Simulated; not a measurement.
# Hf4W8, a composed functional: a self-consistent calculation at fixed positions

Program: an electronic-structure code (development build), plane waves with its own PAW datasets. The cell is disordered. It was generated, and needn't be a real material.

## Input

Lengths are in Å, energies in eV and positions fractional. Keys for the starting density, mixing and convergence are left out.

```yaml
crystal:
  lattice:
    - [6.242488, 0.013956, 0.017776]
    - [-0.096927, 5.648225, 0.349736]
    - [-0.858605, 0.588726, 6.635006]
  atoms:
    - { symbol: Hf, position: [0.08102, 0.985932, 0.89707] }
    - { symbol: Hf, position: [0.000935, 0.266855, 0.510672] }
    - { symbol: Hf, position: [0.836697, 0.99444, 0.215618] }
    - { symbol: Hf, position: [0.467258, 0.83464, 0.811407] }
    - { symbol: W, position: [0.31315, 0.390408, 0.786931] }
    - { symbol: W, position: [0.413138, 0.12477, 0.146582] }
    - { symbol: W, position: [0.808471, 0.809392, 0.60764] }
    - { symbol: W, position: [0.712258, 0.232425, 0.836156] }
    - { symbol: W, position: [0.830415, 0.605561, 0.01462] }
    - { symbol: W, position: [0.174985, 0.720047, 0.468996] }
    - { symbol: W, position: [0.256408, 0.57227, 0.12614] }
    - { symbol: W, position: [0.56494, 0.34375, 0.450315] }
kpoints:
  mp_grid: { grid: [3, 3, 3], shift: [0.5, 0.0, 0.0] }
magnetization:
  spin_polarized: false
scf:
  occupations: { method: fermi_dirac }
  lower_state_search: "off"
hamiltonian:
  pseudopotentials: { kind: paw }
  xc: { exchange: { b88: 0.64, rpw86: 0.36 }, correlation: lyp }
basis:
  ecutwfc: 420
```

## Result

- Free energy: -146396.8665 eV per cell, -12199.7389 eV per atom (its zero depends on the PAW datasets)
- Energy extrapolated to zero smearing: -146396.6586 eV per cell
- Valence electrons: 216
- k-points at the start of the run: 14
- Spin: not polarised

Electrons near each atom are the smooth valence density's integral over a sphere (radii in Å: Hf 1.40, W 1.40). The spheres may overlap, only waves up to 11 Å⁻¹ are summed, and the values aren't ionic charges.

| Atom | Electrons |
|---|---|
| Hf 1 | 24.70 |
| Hf 2 | 24.33 |
| Hf 3 | 24.42 |
| Hf 4 | 24.45 |
| W 5 | 12.81 |
| W 6 | 12.61 |
| W 7 | 12.56 |
| W 8 | 12.80 |
| W 9 | 12.57 |
| W 10 | 12.53 |
| W 11 | 12.58 |
| W 12 | 12.39 |

Long-wave Fourier components of the smooth valence density, as its integral over the cell times exp(-iG·r), in electrons:

| h k l | d, Å | Re | Im |
|---|---|---|---|
| 0 0 1 | 6.588 | 13.3 | 19.0 |
| 1 0 0 | 6.194 | 19.5 | 1.84 |
| 0 1 0 | 5.595 | 31.5 | -2.51 |
| 1 0 -1 | 4.821 | -25.1 | 5.44 |
| 0 1 1 | 4.620 | 11.5 | 20.0 |
| 1 0 1 | 4.257 | -1.53 | -18.7 |
| 1 1 0 | 4.160 | 21.4 | 7.58 |
| 1 -1 0 | 4.143 | 8.78 | 22.3 |
| 0 1 -1 | 3.980 | 29.4 | 17.1 |
| 1 -1 -1 | 3.861 | 7.56 | -15.0 |
| 1 1 1 | 3.564 | 34.9 | -0.99 |
| 1 1 -1 | 3.474 | -33.2 | 4.78 |
| 0 0 2 | 3.294 | 3.90 | 13.8 |
| 1 -1 1 | 3.236 | 6.86 | -17.8 |

This state isn't known to be the ground state.
